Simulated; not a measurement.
# Bi2Re2As2, PBE: a self-consistent calculation at fixed positions

Program: an electronic-structure code (development build), plane waves with its own PAW datasets. The cell is a known structure type with other elements put in, then strained and with its atoms displaced. It was generated, and needn't be a real material.

## Input

Lengths are in Å, energies in eV and positions fractional. Keys for the starting density, mixing and convergence are left out.

```yaml
crystal:
  lattice:
    - [4.181686, 0.025977, -0.009071]
    - [0.025977, 4.182602, -0.032603]
    - [-0.0158, -0.056788, 7.204871]
  atoms:
    - { symbol: Bi, position: [0.992071, 0.505731, 0.357477] }
    - { symbol: Bi, position: [0.512273, 0.995327, 0.661777] }
    - { symbol: Re, position: [0.009916, 0.980715, 0.989231] }
    - { symbol: Re, position: [0.506529, 0.511481, 0.017245] }
    - { symbol: As, position: [0.992848, 0.489296, 0.729251] }
    - { symbol: As, position: [0.496724, 0.986237, 0.265208] }
kpoints:
  mp_grid: { grid: [4, 4, 3], shift: [0.5, 0.5, 0.0] }
magnetization:
  spin_polarized: false
scf:
  occupations: { method: fermi_dirac }
  lower_state_search: "off"
hamiltonian:
  pseudopotentials: { kind: paw }
  xc: pbe
basis:
  ecutwfc: 420
```

## Result

- Free energy: -56236.4767 eV per cell, -9372.7461 eV per atom (its zero depends on the PAW datasets)
- Energy extrapolated to zero smearing: -56236.3778 eV per cell
- Valence electrons: 90
- k-points at the start of the run: 24
- Spin: not polarised

Electrons near each atom are the smooth valence density's integral over a sphere (radii in Å: Bi 1.40, Re 1.40, As 1.40). The spheres may overlap, only waves up to 11 Å⁻¹ are summed, and the values aren't ionic charges.

| Atom | Electrons |
|---|---|
| Bi 1 | 12.85 |
| Bi 2 | 12.84 |
| Re 3 | 13.37 |
| Re 4 | 13.38 |
| As 5 | 14.13 |
| As 6 | 14.11 |

Long-wave Fourier components of the smooth valence density, as its integral over the cell times exp(-iG·r), in electrons:

| h k l | d, Å | Re | Im |
|---|---|---|---|
| 0 0 1 | 7.204 | 8.43 | 0.31 |
| 0 1 0 | 4.182 | -0.06 | 3.03 |
| 1 0 0 | 4.181 | 0.00 | 1.38 |
| 0 1 -1 | 3.642 | -0.43 | 6.67 |
| 1 0 -1 | 3.623 | -0.41 | -9.58 |
| 1 0 1 | 3.610 | -2.17 | 7.73 |
| 0 0 2 | 3.602 | -8.78 | -0.78 |
| 0 1 1 | 3.592 | 3.01 | -3.59 |
| 1 1 0 | 2.975 | -19.3 | -2.37 |
| 1 -1 0 | 2.939 | -19.2 | -0.18 |
| 1 1 -1 | 2.764 | 25.6 | 0.45 |
| 0 1 -2 | 2.751 | -1.29 | 7.56 |
| 1 1 1 | 2.736 | 24.4 | -1.03 |
| 1 0 -2 | 2.735 | 1.42 | -12.3 |

This state isn't known to be the ground state.
